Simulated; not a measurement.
# NiF8B2, r2SCAN +U: a self-consistent calculation at fixed positions

Program: an electronic-structure code (development build), plane waves with its own PAW datasets. The cell is a slab in vacuum. It was generated, and needn't be a real material.

## Input

Lengths are in Å, energies in eV and positions fractional. Keys for the starting density, mixing and convergence are left out.

```yaml
crystal:
  lattice:
    - [6.252262, 0.0, 0.0]
    - [1.569166, 4.143802, 0.0]
    - [0.0, 0.0, 20.85548835]
  atoms:
    - { symbol: Ni, position: [0.776232, 0.084684, 0.54327412] }
    - { symbol: F, position: [0.094549, 0.12231, 0.46250629] }
    - { symbol: F, position: [0.76188, 0.928345, 0.42046825] }
    - { symbol: F, position: [0.371743, 0.226969, 0.49757173] }
    - { symbol: F, position: [0.148638, 0.985014, 0.59243342] }
    - { symbol: F, position: [0.204197, 0.48489, 0.41474094] }
    - { symbol: F, position: [0.492705, 0.653386, 0.57681181] }
    - { symbol: F, position: [0.670872, 0.584437, 0.46493456] }
    - { symbol: F, position: [0.048567, 0.550438, 0.50971732] }
    - { symbol: B, position: [0.175722, 0.369836, 0.47071992] }
    - { symbol: B, position: [0.669217, 0.722179, 0.40756658] }
kpoints:
  mp_grid: { grid: [3, 4, 1], shift: [0.0, 0.5, 0.0] }
magnetization:
  spin_polarized: true
scf:
  occupations: { method: fermi_dirac }
hamiltonian:
  pseudopotentials: { kind: paw }
  xc: r2scan
  hubbard:
    projectors: all-electron-ortho-atomic
    sites: [{ species: Ni, l: d, u: 3.41, j: 0.47 }]
efield:
  axis: 3
  dipole_correction: true
basis:
  ecutwfc: 500
```

## Result

- Free energy: -12630.0275 eV per cell, -1148.1843 eV per atom (its zero depends on the PAW datasets)
- Energy extrapolated to zero smearing: -12630.0049 eV per cell
- Valence electrons: 80
- k-points at the start of the run: 6
- Spin: collinear
- Total spin moment of the cell: about 2.0 μB

Electrons near each atom are the smooth valence density's integral over a sphere (radii in Å: Ni 1.38, F 0.96, B 1.15). The spheres may overlap, only waves up to 11 Å⁻¹ are summed, and the values aren't ionic charges. The spin moments are the program's own, from other spheres that don't overlap.

| Atom | Electrons | Spin moment, μB |
|---|---|---|
| Ni 1 | 16.12 | 1.88 |
| F 2 | 6.90 | 0.01 |
| F 3 | 6.90 | 0.02 |
| F 4 | 6.97 | 0.01 |
| F 5 | 6.45 | -0.46 |
| F 6 | 6.93 | 0.00 |
| F 7 | 6.48 | -0.40 |
| F 8 | 6.86 | 0.02 |
| F 9 | 7.02 | 0.01 |
| B 10 | 8.50 | 0.00 |
| B 11 | 4.96 | 0.14 |

Eigenvalues of the Hubbard occupation matrices (spin up; spin down):

- Ni 1 3d: 1.00 1.00 1.00 1.00 1.00; 0.04 0.06 1.00 1.00 1.00

Long-wave Fourier components of the smooth valence density, as its integral over the cell times exp(-iG·r), in electrons:

| h k l | d, Å | Re | Im |
|---|---|---|---|
| 0 0 1 | 20.855 | -74.1 | 0.00 |
| 0 0 2 | 10.428 | 58.1 | -0.20 |
| 0 0 3 | 6.952 | -36.6 | 0.70 |
| 1 0 0 | 5.847 | 6.32 | 5.24 |
| 1 0 1 | 5.630 | -6.18 | -6.58 |
| 1 0 -1 | 5.630 | -5.92 | -4.17 |
| 0 0 4 | 5.214 | 15.2 | -1.37 |
| 1 0 2 | 5.100 | 6.44 | 7.85 |
| 1 0 -2 | 5.100 | 4.14 | 3.34 |
| 1 0 3 | 4.475 | -7.72 | -8.30 |
| 1 0 -3 | 4.475 | -0.80 | -2.44 |
| 0 0 5 | 4.171 | 1.22 | 2.03 |
| 0 1 0 | 4.144 | 7.36 | -4.77 |
| 1 1 0 | 4.143 | 1.05 | 7.72 |

This state isn't known to be the ground state.
